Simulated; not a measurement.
# Mo4Zr2, a composed functional: a self-consistent calculation at fixed positions

Program: an electronic-structure code (development build), plane waves with its own PAW datasets. The cell matches entry 4031682 of the Crystallography Open Database, at 1.003 times its volume per atom.

## Input

Lengths are in Å, energies in eV and positions fractional. Keys for the starting density, mixing and convergence are left out.

```yaml
crystal:
  lattice:
    - [0.0, 3.77724812, 3.77724812]
    - [3.77724812, 0.0, 3.77724812]
    - [3.77724812, 3.77724812, 0.0]
  atoms:
    - { symbol: Mo, position: [0.625, 0.625, 0.625] }
    - { symbol: Mo, position: [0.125, 0.625, 0.625] }
    - { symbol: Mo, position: [0.625, 0.625, 0.125] }
    - { symbol: Mo, position: [0.625, 0.125, 0.625] }
    - { symbol: Zr, position: [0.0, 0.0, 0.0] }
    - { symbol: Zr, position: [0.25, 0.25, 0.25] }
kpoints:
  mp_grid: { grid: [4, 4, 4], shift: [0.0, 0.0, 0.0] }
magnetization:
  spin_polarized: false
scf:
  occupations: { method: fermi_dirac }
  lower_state_search: "off"
hamiltonian:
  pseudopotentials: { kind: paw }
  xc: { exchange: r2scan, correlation: pbe }
basis:
  ecutwfc: 500
```

## Result

- Free energy: -28257.6056 eV per cell, -4709.6009 eV per atom (its zero depends on the PAW datasets)
- Energy extrapolated to zero smearing: -28257.5764 eV per cell
- Valence electrons: 80
- k-points at the start of the run: 8
- Spin: not polarised

Electrons near each atom are the smooth valence density's integral over a sphere (radii in Å: Mo 1.40, Zr 1.40). The spheres may overlap, only waves up to 11 Å⁻¹ are summed, and the values aren't ionic charges.

| Atom | Electrons |
|---|---|
| Mo 1 | 12.88 |
| Mo 2 | 12.88 |
| Mo 3 | 12.88 |
| Mo 4 | 12.88 |
| Zr 5 | 9.97 |
| Zr 6 | 9.97 |

Long-wave Fourier components of the smooth valence density, as its integral over the cell times exp(-iG·r), in electrons:

| h k l | d, Å | Re | Im |
|---|---|---|---|
| 0 0 1 | 4.362 | -6.37 | 6.37 |
| 0 1 0 | 4.362 | -6.37 | 6.37 |
| 1 0 0 | 4.362 | -6.37 | 6.37 |
| 1 1 1 | 4.362 | -6.37 | -6.37 |
| 0 1 -1 | 2.671 | 10.1 | 0.00 |
| 1 0 -1 | 2.671 | 10.1 | 0.00 |
| 1 1 2 | 2.671 | 10.1 | 0.00 |
| 1 2 1 | 2.671 | 10.1 | 0.00 |
| 1 -1 0 | 2.671 | 10.1 | 0.00 |
| 2 1 1 | 2.671 | 10.1 | 0.00 |
| 0 1 2 | 2.278 | 11.5 | 11.5 |
| 0 2 1 | 2.278 | 11.5 | 11.5 |
| 1 0 2 | 2.278 | 11.5 | 11.5 |
| 1 1 -1 | 2.278 | 11.5 | -11.5 |

This state isn't known to be the ground state.
